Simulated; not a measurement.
# Cr8O12, a composed functional: a self-consistent calculation at fixed positions

Program: an electronic-structure code (development build), plane waves with its own PAW datasets. The cell is strained, with displaced atoms. It was generated, and needn't be a real material.

## Input

Lengths are in Å, energies in eV and positions fractional. Keys for the starting density, mixing and convergence are left out.

```yaml
crystal:
  lattice:
    - [2.413512, 4.326694, 0.085753]
    - [-2.38032, 1.51355, 4.439964]
    - [5.007002, -2.89789, 4.533947]
  atoms:
    - { symbol: Cr, position: [0.00336, 0.692147, 0.352563] }
    - { symbol: Cr, position: [0.511679, 0.201006, 0.852227] }
    - { symbol: Cr, position: [0.996351, 0.301428, 0.156182] }
    - { symbol: Cr, position: [0.505253, 0.796686, 0.65358] }
    - { symbol: Cr, position: [0.999815, 0.307893, 0.659094] }
    - { symbol: Cr, position: [0.498497, 0.812592, 0.154199] }
    - { symbol: Cr, position: [0.000511, 0.699486, 0.851308] }
    - { symbol: Cr, position: [0.488225, 0.189618, 0.355079] }
    - { symbol: O, position: [0.3518, 0.151247, 0.593912] }
    - { symbol: O, position: [0.848863, 0.667176, 0.092109] }
    - { symbol: O, position: [0.357843, 0.841774, 0.901603] }
    - { symbol: O, position: [0.854779, 0.341556, 0.404644] }
    - { symbol: O, position: [0.301939, 0.489442, 0.245723] }
    - { symbol: O, position: [0.804397, 0.994519, 0.745032] }
    - { symbol: O, position: [0.163675, 0.340865, 0.905358] }
    - { symbol: O, position: [0.662477, 0.865292, 0.401075] }
    - { symbol: O, position: [0.141705, 0.648335, 0.595385] }
    - { symbol: O, position: [0.642276, 0.159224, 0.099226] }
    - { symbol: O, position: [0.18936, 0.00176, 0.255604] }
    - { symbol: O, position: [0.698264, 0.502233, 0.745158] }
kpoints:
  mp_grid: { grid: [4, 4, 3], shift: [0.0, 0.0, 0.5] }
magnetization:
  spin_polarized: false
scf:
  occupations: { method: methfessel_paxton, width: 0.0197 }
  lower_state_search: "off"
hamiltonian:
  pseudopotentials: { kind: paw }
  xc: { exchange: r2scan, correlation: pbe }
basis:
  ecutwfc: 500
```

## Result

- Free energy: -33883.4147 eV per cell, -1694.1707 eV per atom (its zero depends on the PAW datasets)
- Energy extrapolated to zero smearing: -33883.4144 eV per cell
- Valence electrons: 184
- k-points at the start of the run: 26
- Spin: not polarised

Electrons near each atom are the smooth valence density's integral over a sphere (radii in Å: Cr 1.40, O 0.95). The spheres may overlap, only waves up to 11 Å⁻¹ are summed, and the values aren't ionic charges.

| Atom | Electrons |
|---|---|
| Cr 1 | 14.22 |
| Cr 2 | 14.20 |
| Cr 3 | 14.19 |
| Cr 4 | 14.22 |
| Cr 5 | 14.26 |
| Cr 6 | 14.12 |
| Cr 7 | 14.20 |
| Cr 8 | 14.47 |
| O 9 | 5.82 |
| O 10 | 5.80 |
| O 11 | 5.77 |
| O 12 | 5.77 |
| O 13 | 5.81 |
| O 14 | 5.82 |
| O 15 | 5.81 |
| O 16 | 5.83 |
| O 17 | 5.80 |
| O 18 | 5.80 |
| O 19 | 5.83 |
| O 20 | 5.85 |

Long-wave Fourier components of the smooth valence density, as its integral over the cell times exp(-iG·r), in electrons:

| h k l | d, Å | Re | Im |
|---|---|---|---|
| 0 0 1 | 7.314 | -0.53 | 0.19 |
| 0 1 0 | 5.229 | 0.90 | -0.58 |
| 1 0 0 | 4.950 | 0.27 | 0.45 |
| 0 1 1 | 4.468 | -1.30 | -1.91 |
| 1 0 -1 | 4.111 | 1.18 | 0.66 |
| 1 0 1 | 4.087 | -3.09 | -0.01 |
| 0 1 -1 | 4.067 | 1.08 | 2.25 |
| 1 1 0 | 3.680 | -35.3 | 1.87 |
| 0 0 2 | 3.657 | -32.6 | 1.09 |
| 1 -1 0 | 3.515 | -32.7 | 0.13 |
| 1 1 1 | 3.377 | 1.48 | 1.56 |
| 1 -1 -1 | 3.260 | 0.43 | -0.40 |
| 1 1 -1 | 3.205 | 1.14 | -1.25 |
| 0 1 2 | 3.147 | 0.92 | 1.34 |

This state isn't known to be the ground state.
